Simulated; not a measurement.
# Pt8Ho4, r2SCAN +U: a self-consistent calculation at fixed positions

Program: an electronic-structure code (development build), plane waves with its own PAW datasets. The cell matches entry 1537883 of the Crystallography Open Database, at 0.974 times its volume per atom.

## Input

Lengths are in Å, energies in eV and positions fractional. Keys for the starting density, mixing and convergence are left out.

```yaml
crystal:
  lattice:
    - [3.76040076, 3.76040076, 7.52080152]
    - [7.52080152, 3.76040076, 3.76040076]
    - [3.76040076, 7.52080152, 3.76040076]
  atoms:
    - { symbol: Pt, position: [0.3125, 0.3125, 0.3125] }
    - { symbol: Pt, position: [0.8125, 0.8125, 0.8125] }
    - { symbol: Pt, position: [0.0625, 0.5625, 0.0625] }
    - { symbol: Pt, position: [0.5625, 0.0625, 0.5625] }
    - { symbol: Pt, position: [0.0625, 0.5625, 0.5625] }
    - { symbol: Pt, position: [0.5625, 0.0625, 0.0625] }
    - { symbol: Pt, position: [0.0625, 0.0625, 0.5625] }
    - { symbol: Pt, position: [0.5625, 0.5625, 0.0625] }
    - { symbol: Ho, position: [0.0, 0.0, 0.0], spin: 4.0 }
    - { symbol: Ho, position: [0.5, 0.5, 0.5], spin: 4.0 }
    - { symbol: Ho, position: [0.125, 0.125, 0.125], spin: 4.0 }
    - { symbol: Ho, position: [0.625, 0.625, 0.625], spin: 4.0 }
kpoints:
  mp_grid: { grid: [4, 4, 4], shift: [0.5, 0.5, 0.5] }
magnetization:
  spin_polarized: true
scf:
  occupations: { method: fermi_dirac }
hamiltonian:
  pseudopotentials: { kind: paw }
  xc: r2scan
  hubbard:
    projectors: all-electron-ortho-atomic
    sites: [{ species: Ho, l: f, u_eff: 4.94 }]
basis:
  ecutwfc: 500
```

## Result

- Free energy: -145635.5664 eV per cell, -12136.2972 eV per atom (its zero depends on the PAW datasets)
- Energy extrapolated to zero smearing: -145635.4784 eV per cell
- Valence electrons: 228
- k-points at the start of the run: 32 (the crystal's symmetry wasn't imposed)
- Spin: collinear

Electrons near each atom are the smooth valence density's integral over a sphere (radii in Å: Pt 1.40, Ho 1.40). The spheres may overlap, only waves up to 11 Å⁻¹ are summed, and the values aren't ionic charges. The spin moments are the program's own, from other spheres that don't overlap.

| Atom | Electrons | Spin moment, μB |
|---|---|---|
| Pt 1 | 17.29 | -0.03 |
| Pt 2 | 17.29 | -0.03 |
| Pt 3 | 17.29 | -0.03 |
| Pt 4 | 17.30 | -0.03 |
| Pt 5 | 17.29 | -0.03 |
| Pt 6 | 17.30 | -0.03 |
| Pt 7 | 17.30 | -0.03 |
| Pt 8 | 17.30 | -0.03 |
| Ho 9 | 18.82 | 4.10 |
| Ho 10 | 18.82 | 4.10 |
| Ho 11 | 18.82 | 4.10 |
| Ho 12 | 18.82 | 4.10 |

Long-wave Fourier components of the smooth valence density, as its integral over the cell times exp(-iG·r), in electrons:

| h k l | d, Å | Re | Im |
|---|---|---|---|
| 0 1 1 | 4.342 | -6.89 | 6.89 |
| 1 0 1 | 4.342 | -6.89 | 6.89 |
| 1 1 0 | 4.342 | -6.89 | 6.88 |
| 2 2 2 | 4.342 | -6.88 | -6.88 |
| 0 1 -1 | 2.659 | 48.5 | 0.00 |
| 1 0 -1 | 2.659 | 48.5 | 0.00 |
| 1 -1 0 | 2.659 | 48.5 | 0.00 |
| 3 2 3 | 2.659 | 48.6 | 0.00 |
| 3 3 2 | 2.659 | 48.6 | 0.00 |
| 2 3 3 | 2.659 | 48.6 | 0.00 |
| 0 0 2 | 2.268 | 43.4 | -43.4 |
| 0 2 0 | 2.268 | 43.4 | -43.4 |
| 1 2 3 | 2.268 | 43.3 | 43.3 |
| 2 0 0 | 2.268 | 43.4 | -43.4 |

This state isn't known to be the ground state. An open f shell has many self-consistent states, and a run often ends in a higher one.
